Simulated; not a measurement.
# Tm2Te2, PBE: a self-consistent calculation at fixed positions

Program: an electronic-structure code (development build), plane waves with its own PAW datasets. The cell matches entry 1540816 of the Crystallography Open Database, at 0.968 times its volume per atom.

## Input

Lengths are in Å, energies in eV and positions fractional. Keys for the starting density, mixing and convergence are left out.

```yaml
crystal:
  lattice:
    - [0.0, 6.28551924, 6.28551924]
    - [3.14275962, 0.0, 3.14275962]
    - [3.14275962, 3.14275962, 0.0]
  atoms:
    - { symbol: Tm, position: [0.25, 0.5, 0.5], spin: 6.0 }
    - { symbol: Tm, position: [0.75, 0.5, 0.5], spin: 6.0 }
    - { symbol: Te, position: [0.0, 0.0, 0.0] }
    - { symbol: Te, position: [0.5, 0.0, 0.0] }
kpoints:
  mp_grid: { grid: [3, 5, 5], shift: [0.5, 0.5, 0.5] }
magnetization:
  spin_polarized: true
scf:
  occupations: { method: methfessel_paxton, width: 0.0575 }
  lower_state_search: "off"
hamiltonian:
  pseudopotentials: { kind: paw }
  xc: pbe
basis:
  ecutwfc: 420
```

## Result

- Free energy: -39789.1625 eV per cell, -9947.2906 eV per atom (its zero depends on the PAW datasets)
- Valence electrons: 78
- Spin: collinear
- Total spin moment of the cell: about -2.2 μB

Electrons near each atom are the smooth valence density's integral over a sphere (radii in Å: Tm 1.40, Te 1.40). The spheres may overlap, only waves up to 11 Å⁻¹ are summed, and the values aren't ionic charges. The spin moments are the program's own, from other spheres that don't overlap.

| Atom | Electrons | Spin moment, μB |
|---|---|---|
| Tm 1 | 20.85 | -1.15 |
| Tm 2 | 20.85 | -1.15 |
| Te 3 | 14.35 | 0.00 |
| Te 4 | 14.35 | 0.00 |

Long-wave Fourier components of the smooth valence density, as its integral over the cell times exp(-iG·r), in electrons:

| h k l | d, Å | Re | Im |
|---|---|---|---|
| 0 1 0 | 3.629 | -12.8 | 0.00 |
| 2 0 0 | 3.629 | -12.8 | 0.00 |
| 2 1 1 | 3.629 | -12.8 | 0.00 |
| 0 0 1 | 3.629 | -12.8 | 0.00 |
| 0 1 1 | 3.143 | 52.0 | 0.00 |
| 2 0 1 | 3.143 | 52.0 | 0.00 |
| 2 1 0 | 3.143 | 52.0 | 0.00 |
| 0 1 -1 | 2.222 | 39.4 | 0.00 |
| 2 0 -1 | 2.222 | 39.4 | 0.00 |
| 2 1 2 | 2.222 | 39.4 | 0.00 |
| 2 2 1 | 2.222 | 39.4 | 0.00 |
| 2 -1 0 | 2.222 | 39.4 | 0.00 |
| 4 1 1 | 2.222 | 39.4 | 0.00 |
| 0 2 1 | 1.895 | -11.2 | 0.00 |

This state isn't known to be the ground state. An open f shell has many self-consistent states, and a run often ends in a higher one.
